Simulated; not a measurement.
# As4Cr2, r2SCAN: a self-consistent calculation at fixed positions

Program: an electronic-structure code (development build), plane waves with its own PAW datasets. The cell is a known structure type with other elements put in, at an estimated volume. It was generated, and needn't be a real material.

## Input

Lengths are in Å, energies in eV and positions fractional. Keys for the starting density, mixing and convergence are left out.

```yaml
crystal:
  lattice:
    - [3.708892, 0.0, 0.0]
    - [0.0, 3.708892, 0.0]
    - [0.0, 0.0, 7.596312]
  atoms:
    - { symbol: As, position: [0.0, 0.5, 0.33] }
    - { symbol: As, position: [0.5, 0.0, 0.67] }
    - { symbol: As, position: [0.0, 0.0, 0.0] }
    - { symbol: As, position: [0.5, 0.5, 0.0] }
    - { symbol: Cr, position: [0.0, 0.5, 0.735] }
    - { symbol: Cr, position: [0.5, 0.0, 0.265] }
kpoints:
  mp_grid: { grid: [5, 5, 3], shift: [0.0, 0.0, 0.5] }
magnetization:
  spin_polarized: false
scf:
  occupations: { method: methfessel_paxton, width: 0.0653 }
  lower_state_search: "off"
hamiltonian:
  pseudopotentials: { kind: paw }
  xc: r2scan
basis:
  ecutwfc: 500
```

## Result

- Free energy: -26219.5248 eV per cell, -4369.9208 eV per atom (its zero depends on the PAW datasets)
- Energy extrapolated to zero smearing: -26219.5250 eV per cell
- Valence electrons: 88
- k-points at the start of the run: 12
- Spin: not polarised

Electrons near each atom are the smooth valence density's integral over a sphere (radii in Å: As 1.40, Cr 1.40). The spheres may overlap, only waves up to 11 Å⁻¹ are summed, and the values aren't ionic charges.

| Atom | Electrons |
|---|---|
| As 1 | 14.04 |
| As 2 | 14.04 |
| As 3 | 14.23 |
| As 4 | 14.23 |
| Cr 5 | 13.15 |
| Cr 6 | 13.15 |

Long-wave Fourier components of the smooth valence density, as its integral over the cell times exp(-iG·r), in electrons:

| h k l | d, Å | Re | Im |
|---|---|---|---|
| 0 0 1 | 7.596 | 11.9 | 0.00 |
| 0 0 2 | 3.798 | -10.5 | 0.00 |
| 0 1 1 | 3.333 | 0.00 | -1.10 |
| 0 1 -1 | 3.333 | 0.00 | 1.10 |
| 1 0 1 | 3.333 | 0.00 | 1.10 |
| 1 0 -1 | 3.333 | 0.00 | -1.10 |
| 0 1 2 | 2.654 | 0.00 | -12.5 |
| 0 1 -2 | 2.654 | 0.00 | 12.5 |
| 1 0 2 | 2.654 | 0.00 | 12.5 |
| 1 0 -2 | 2.654 | 0.00 | -12.5 |
| 1 1 0 | 2.623 | -16.8 | 0.00 |
| 1 -1 0 | 2.623 | -16.8 | 0.00 |
| 0 0 3 | 2.532 | 39.9 | 0.00 |
| 1 1 1 | 2.479 | 27.3 | 0.00 |

This state isn't known to be the ground state.
